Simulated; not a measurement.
# ThSe, HSE06 with spin-orbit coupling: a self-consistent calculation at fixed positions

Program: an electronic-structure code (development build), plane waves with its own PAW datasets. The cell is strained, with displaced atoms. It was generated, and needn't be a real material.

## Input

Lengths are in Å, energies in eV and positions fractional. Keys for the starting density, mixing and convergence are left out.

```yaml
crystal:
  lattice:
    - [-0.026011, 2.973161, 2.980247]
    - [2.946426, -0.005126, 2.959362]
    - [2.975999, 2.981848, -0.034699]
  atoms:
    - { symbol: Th, position: [0.04781, 0.956339, 0.981521] }
    - { symbol: Se, position: [0.553108, 0.548672, 0.506569] }
kpoints:
  mp_grid: { grid: [3, 3, 3], shift: [0, 0, 0] }
magnetization:
  noncollinear: true
  spin_orbit: true
scf:
  occupations: { method: fermi_dirac }
hamiltonian:
  pseudopotentials: { kind: paw_fr }
  xc: hse06
basis:
  ecutwfc: 420
```

## Result

The hybrid ran on the mesh above. Its free energy and density were then corrected to a 5×5×5 mesh, by adding the change that a PBE run showed between the two meshes.

- Free energy: -18740.3873 eV per cell, -9370.1936 eV per atom (its zero depends on the PAW datasets)
- Valence electrons: 28
- k-points at the start of the run: 14
- Spin: spinor wavefunctions, with every site's spin moment under 0.01 μB

Electrons near each atom are the smooth valence density's integral over a sphere (radii in Å: Th 1.40, Se 1.40). The spheres may overlap, only waves up to 11 Å⁻¹ are summed, and the values aren't ionic charges.

| Atom | Electrons |
|---|---|
| Th 1 | 8.58 |
| Se 2 | 15.44 |

Long-wave Fourier components of the smooth valence density, as the integral over the cell of the density times exp(-iG·r), in electrons:

| h k l | d, Å | Re | Im |
|---|---|---|---|
| 0 0 1 | 3.470 | -6.99 | 1.08 |
| 1 0 0 | 3.456 | -6.54 | 2.44 |
| 0 1 0 | 3.424 | -6.62 | 4.91 |
| 1 1 1 | 3.416 | -4.35 | 7.92 |
| 1 1 0 | 2.987 | 12.4 | -6.55 |
| 1 0 1 | 2.980 | 13.7 | -4.64 |
| 0 1 1 | 2.974 | 13.5 | -2.27 |
| 1 0 -1 | 2.127 | 9.16 | -2.93 |
| 0 1 -1 | 2.115 | 9.30 | -1.95 |
| 1 1 2 | 2.106 | 7.46 | -5.17 |
| 2 1 1 | 2.105 | 5.64 | -7.27 |
| 1 -1 0 | 2.104 | 9.31 | -0.94 |
| 1 2 1 | 2.088 | 5.65 | -6.35 |
| 1 1 -1 | 1.812 | -5.21 | 3.76 |

This state isn't known to be the ground state.
